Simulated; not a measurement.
# Cu2Tm, r2SCAN: a self-consistent calculation at fixed positions

Program: an electronic-structure code (development build), plane waves with its own PAW datasets. The cell is a known structure type with other elements put in, at an estimated volume. It was generated, and needn't be a real material.

## Input

Lengths are in Å, energies in eV and positions fractional. Keys for the starting density, mixing and convergence are left out.

```yaml
crystal:
  lattice:
    - [4.131155, 0.0, 0.0]
    - [-2.065577, 3.577688, 0.0]
    - [0.0, 0.0, 3.6188]
  atoms:
    - { symbol: Cu, position: [0.3333, 0.6667, 0.5] }
    - { symbol: Cu, position: [0.6666, 0.3333, 0.5] }
    - { symbol: Tm, position: [0.0, 0.0, 0.0] }
kpoints:
  mp_grid: { grid: [5, 5, 5], shift: [0.0, 0.0, 0.0] }
magnetization:
  spin_polarized: false
scf:
  occupations: { method: cold, width: 0.0757 }
hamiltonian:
  pseudopotentials: { kind: paw }
  xc: r2scan
basis:
  ecutwfc: 500
```

## Result

- Free energy: -26184.8237 eV per cell, -8728.2746 eV per atom (its zero depends on the PAW datasets)
- Energy extrapolated to zero smearing: -26184.8245 eV per cell
- Valence electrons: 61
- k-points at the start of the run: 63 (the crystal's symmetry wasn't imposed)
- Spin: not polarised

Electrons near each atom are the smooth valence density's integral over a sphere (radii in Å: Cu 1.40, Tm 1.40). The spheres may overlap, only waves up to 11 Å⁻¹ are summed, and the values aren't ionic charges.

| Atom | Electrons |
|---|---|
| Cu 1 | 18.72 |
| Cu 2 | 18.72 |
| Tm 3 | 20.91 |

Long-wave Fourier components of the smooth valence density, as the integral over the cell of the density times exp(-iG·r), in electrons:

| h k l | d, Å | Re | Im |
|---|---|---|---|
| 0 0 1 | 3.619 | -14.1 | 0.00 |
| 0 1 0 | 3.578 | 1.61 | 0.00 |
| 1 0 0 | 3.578 | 1.60 | 0.00 |
| 1 -1 0 | 3.578 | 1.60 | 0.00 |
| 0 1 1 | 2.544 | 27.6 | 0.00 |
| 0 1 -1 | 2.544 | 27.6 | 0.00 |
| 1 0 1 | 2.544 | 27.6 | 0.00 |
| 1 0 -1 | 2.544 | 27.6 | 0.00 |
| 1 -1 1 | 2.544 | 27.6 | 0.00 |
| 1 -1 -1 | 2.544 | 27.6 | 0.00 |
| 1 1 0 | 2.066 | 35.3 | 0.01 |
| 1 -2 0 | 2.066 | 35.3 | 0.01 |
| 2 -1 0 | 2.066 | 35.3 | 0.01 |
| 0 0 2 | 1.809 | 31.4 | 0.00 |

This state isn't known to be the ground state. Spin polarisation was switched off, and a magnetic state may lie much lower.
